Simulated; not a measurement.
# Y2Sb2Pt2Sc2Au4In2, PBE: a self-consistent calculation at fixed positions

Program: an electronic-structure code (development build), plane waves with its own PAW datasets. The cell is a stack of two films. It was generated, and needn't be a real material.

## Input

Lengths are in Å, energies in eV and positions fractional. Keys for the starting density, mixing and convergence are left out.

```yaml
crystal:
  lattice:
    - [6.763997, 0.039293, -0.036435]
    - [-0.027785, -4.786677, -0.045241]
    - [-0.053969, 0.094768, 9.983678]
  atoms:
    - { symbol: "Y", position: [0.682374, 0.531027, 0.110769] }
    - { symbol: "Y", position: [0.185512, 0.985805, 0.341164] }
    - { symbol: Sb, position: [0.181921, 0.516613, 0.117788] }
    - { symbol: Sb, position: [0.683816, 0.019365, 0.340875] }
    - { symbol: Pt, position: [0.418682, 0.019557, 0.119179] }
    - { symbol: Pt, position: [0.934053, 0.516424, 0.346917] }
    - { symbol: Sc, position: [0.792018, 0.124481, 0.593149] }
    - { symbol: Sc, position: [0.28989, 0.648138, 0.844993] }
    - { symbol: Au, position: [0.533338, 0.640406, 0.594741] }
    - { symbol: Au, position: [0.047372, 0.123305, 0.856046] }
    - { symbol: Au, position: [0.044456, 0.633849, 0.602567] }
    - { symbol: Au, position: [0.538695, 0.127366, 0.848691] }
    - { symbol: In, position: [0.32086, 0.140213, 0.605911] }
    - { symbol: In, position: [0.790513, 0.630833, 0.844542] }
kpoints:
  mp_grid: { grid: [3, 4, 2], shift: [0.5, 0.5, 0.0] }
magnetization:
  spin_polarized: false
scf:
  occupations: { method: fermi_dirac }
  lower_state_search: "off"
hamiltonian:
  pseudopotentials: { kind: paw }
  xc: pbe
basis:
  ecutwfc: 420
```

## Result

- Free energy: -113785.2027 eV per cell, -8127.5145 eV per atom (its zero depends on the PAW datasets)
- Energy extrapolated to zero smearing: -113785.0889 eV per cell
- Valence electrons: 212
- k-points at the start of the run: 12
- Spin: not polarised

Electrons near each atom are the smooth valence density's integral over a sphere (radii in Å: Y 1.40, Sb 1.40, Pt 1.40, Sc 1.40, Au 1.40, In 1.40). The spheres may overlap, only waves up to 11 Å⁻¹ are summed, and the values aren't ionic charges.

| Atom | Electrons |
|---|---|
| Y 1 | 8.88 |
| Y 2 | 8.95 |
| Sb 3 | 13.14 |
| Sb 4 | 13.18 |
| Pt 5 | 16.98 |
| Pt 6 | 16.99 |
| Sc 7 | 9.51 |
| Sc 8 | 9.47 |
| Au 9 | 17.84 |
| Au 10 | 17.78 |
| Au 11 | 17.87 |
| Au 12 | 17.86 |
| In 13 | 11.58 |
| In 14 | 11.54 |

Long-wave Fourier components of the smooth valence density, as its integral over the cell times exp(-iG·r), in electrons:

| h k l | d, Å | Re | Im |
|---|---|---|---|
| 0 0 1 | 9.982 | -5.51 | 19.8 |
| 1 0 0 | 6.763 | -1.77 | -2.76 |
| 1 0 -1 | 5.628 | -14.3 | -8.58 |
| 1 0 1 | 5.571 | -11.3 | -15.7 |
| 0 0 2 | 4.991 | -9.63 | -2.38 |
| 0 1 0 | 4.786 | 2.30 | 3.71 |
| 0 1 -1 | 4.348 | 5.33 | -14.2 |
| 0 1 1 | 4.284 | 8.14 | -10.8 |
| 1 0 -2 | 4.037 | 16.6 | -26.1 |
| 1 0 2 | 3.995 | -26.5 | 19.1 |
| 1 -1 0 | 3.929 | -27.2 | -11.3 |
| 1 1 0 | 3.885 | -30.0 | -1.10 |
| 1 -1 1 | 3.667 | -1.03 | 17.2 |
| 1 1 -1 | 3.647 | -1.95 | -19.7 |

This state isn't known to be the ground state.
